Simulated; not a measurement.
# CaSnBO6, LDA: a self-consistent calculation at fixed positions

Program: an electronic-structure code (development build), plane waves with its own PAW datasets. The cell is a crystal's, with a point defect. It was generated, and needn't be a real material.

## Input

Lengths are in Å, energies in eV and positions fractional. Keys for the starting density, mixing and convergence are left out.

```yaml
crystal:
  lattice:
    - [2.371201, 4.273409, 0.055323]
    - [-2.464497, 4.327273, 0.11033]
    - [-2.49409, 1.565899, 5.37476]
  atoms:
    - { symbol: Ca, position: [0.987136, 0.000254, 0.990729] }
    - { symbol: Sn, position: [0.521095, 0.988266, 0.485208] }
    - { symbol: B, position: [0.747613, 0.444058, 0.3099] }
    - { symbol: O, position: [0.509319, 0.220869, 0.740637] }
    - { symbol: O, position: [0.301222, 0.774011, 0.725177] }
    - { symbol: O, position: [0.949371, 0.518036, 0.732377] }
    - { symbol: O, position: [0.481979, 0.783227, 0.273342] }
    - { symbol: O, position: [0.716368, 0.19261, 0.27357] }
    - { symbol: O, position: [0.087617, 0.404739, 0.299928] }
kpoints:
  mp_grid: { grid: [5, 5, 4], shift: [0.0, 0.5, 0.5] }
magnetization:
  spin_polarized: false
scf:
  occupations: { method: gaussian, width: 0.0921 }
  lower_state_search: "off"
hamiltonian:
  pseudopotentials: { kind: paw }
  xc: lda
basis:
  ecutwfc: 420
```

## Result

- Free energy: -11129.9440 eV per cell, -1236.6604 eV per atom (its zero depends on the PAW datasets)
- Energy extrapolated to zero smearing: -11129.9270 eV per cell
- Valence electrons: 63
- k-points at the start of the run: 50
- Spin: not polarised

Electrons near each atom are the smooth valence density's integral over a sphere (radii in Å: Ca 1.40, Sn 1.40, B 1.15, O 0.95). The spheres may overlap, only waves up to 11 Å⁻¹ are summed, and the values aren't ionic charges.

| Atom | Electrons |
|---|---|
| Ca 1 | 8.56 |
| Sn 2 | 13.24 |
| B 3 | 4.24 |
| O 4 | 5.30 |
| O 5 | 5.38 |
| O 6 | 5.41 |
| O 7 | 5.82 |
| O 8 | 5.90 |
| O 9 | 5.77 |

Long-wave Fourier components of the smooth valence density, as its integral over the cell times exp(-iG·r), in electrons:

| h k l | d, Å | Re | Im |
|---|---|---|---|
| 0 0 1 | 5.316 | -9.14 | -2.43 |
| 0 1 1 | 4.149 | -4.63 | -1.47 |
| 1 1 0 | 4.109 | -4.80 | -1.35 |
| 1 0 0 | 4.039 | -6.51 | 2.27 |
| 1 1 1 | 3.845 | 11.4 | 1.83 |
| 1 0 -1 | 3.699 | 9.29 | -1.91 |
| 0 1 0 | 3.693 | 9.83 | -1.80 |
| 0 1 2 | 2.966 | 20.0 | 2.95 |
| 1 0 1 | 2.883 | 17.7 | 0.84 |
| 1 1 -1 | 2.868 | 18.1 | 0.18 |
| 0 0 2 | 2.658 | -11.2 | 4.89 |
| 1 1 2 | 2.610 | -0.30 | -0.09 |
| 1 0 -2 | 2.535 | 2.55 | 1.11 |
| 0 1 -1 | 2.505 | 1.74 | 0.95 |

This state isn't known to be the ground state.
